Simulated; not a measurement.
# Ag2S4Fe2, r2SCAN: a self-consistent calculation at fixed positions

Program: an electronic-structure code (development build), plane waves with its own PAW datasets. The cell is strained, with displaced atoms. It was generated, and needn't be a real material.

## Input

Lengths are in Å, energies in eV and positions fractional. Keys for the starting density, mixing and convergence are left out.

```yaml
crystal:
  lattice:
    - [-0.001417, 5.619238, 0.014856]
    - [5.69032, -0.001417, -0.000803]
    - [2.845182, 2.795393, -5.130959]
  atoms:
    - { symbol: Ag, position: [0.005454, 0.018148, 0.994294] }
    - { symbol: Ag, position: [0.758773, 0.241783, 0.53239] }
    - { symbol: S, position: [0.366761, 0.445495, 0.771605] }
    - { symbol: S, position: [0.619324, 0.130521, 0.195583] }
    - { symbol: S, position: [0.835508, 0.851337, 0.760197] }
    - { symbol: S, position: [0.166028, 0.559123, 0.315826] }
    - { symbol: Fe, position: [0.471044, 0.517815, 0.969006] }
    - { symbol: Fe, position: [0.227082, 0.716375, 0.534282] }
kpoints:
  mp_grid: { grid: [4, 4, 4], shift: [0.0, 0.0, 0.0] }
magnetization:
  spin_polarized: false
scf:
  occupations: { method: cold, width: 0.0377 }
  lower_state_search: "off"
hamiltonian:
  pseudopotentials: { kind: paw }
  xc: r2scan
basis:
  ecutwfc: 500
```

## Result

- Free energy: -27800.8333 eV per cell, -3475.1042 eV per atom (its zero depends on the PAW datasets)
- Energy extrapolated to zero smearing: -27800.8328 eV per cell
- Valence electrons: 94
- k-points at the start of the run: 36
- Spin: not polarised

Electrons near each atom are the smooth valence density's integral over a sphere (radii in Å: Ag 1.40, S 1.32, Fe 1.40). The spheres may overlap, only waves up to 11 Å⁻¹ are summed, and the values aren't ionic charges.

| Atom | Electrons |
|---|---|
| Ag 1 | 18.09 |
| Ag 2 | 18.19 |
| S 3 | 6.18 |
| S 4 | 5.31 |
| S 5 | 5.50 |
| S 6 | 5.50 |
| Fe 7 | 16.41 |
| Fe 8 | 15.87 |

Long-wave Fourier components of the smooth valence density, as its integral over the cell times exp(-iG·r), in electrons:

| h k l | d, Å | Re | Im |
|---|---|---|---|
| 0 0 1 | 5.138 | 1.00 | 10.1 |
| 0 1 1 | 4.979 | 3.16 | -2.71 |
| 0 1 0 | 4.977 | -2.52 | -2.34 |
| 1 0 0 | 4.941 | 3.57 | -0.94 |
| 1 0 1 | 4.919 | -3.43 | -4.02 |
| 1 -1 0 | 3.999 | -0.14 | 11.7 |
| 1 1 1 | 3.997 | 0.31 | 3.97 |
| 1 -1 -1 | 3.162 | 50.0 | -5.90 |
| 1 1 0 | 3.160 | 48.2 | 13.8 |
| 1 -1 1 | 3.150 | 47.2 | 9.07 |
| 1 1 2 | 3.150 | 46.0 | -11.1 |
| 0 1 2 | 2.935 | -1.00 | -7.98 |
| 0 1 -1 | 2.934 | 6.42 | 2.76 |
| 1 0 -1 | 2.932 | -1.54 | -1.30 |

This state isn't known to be the ground state.
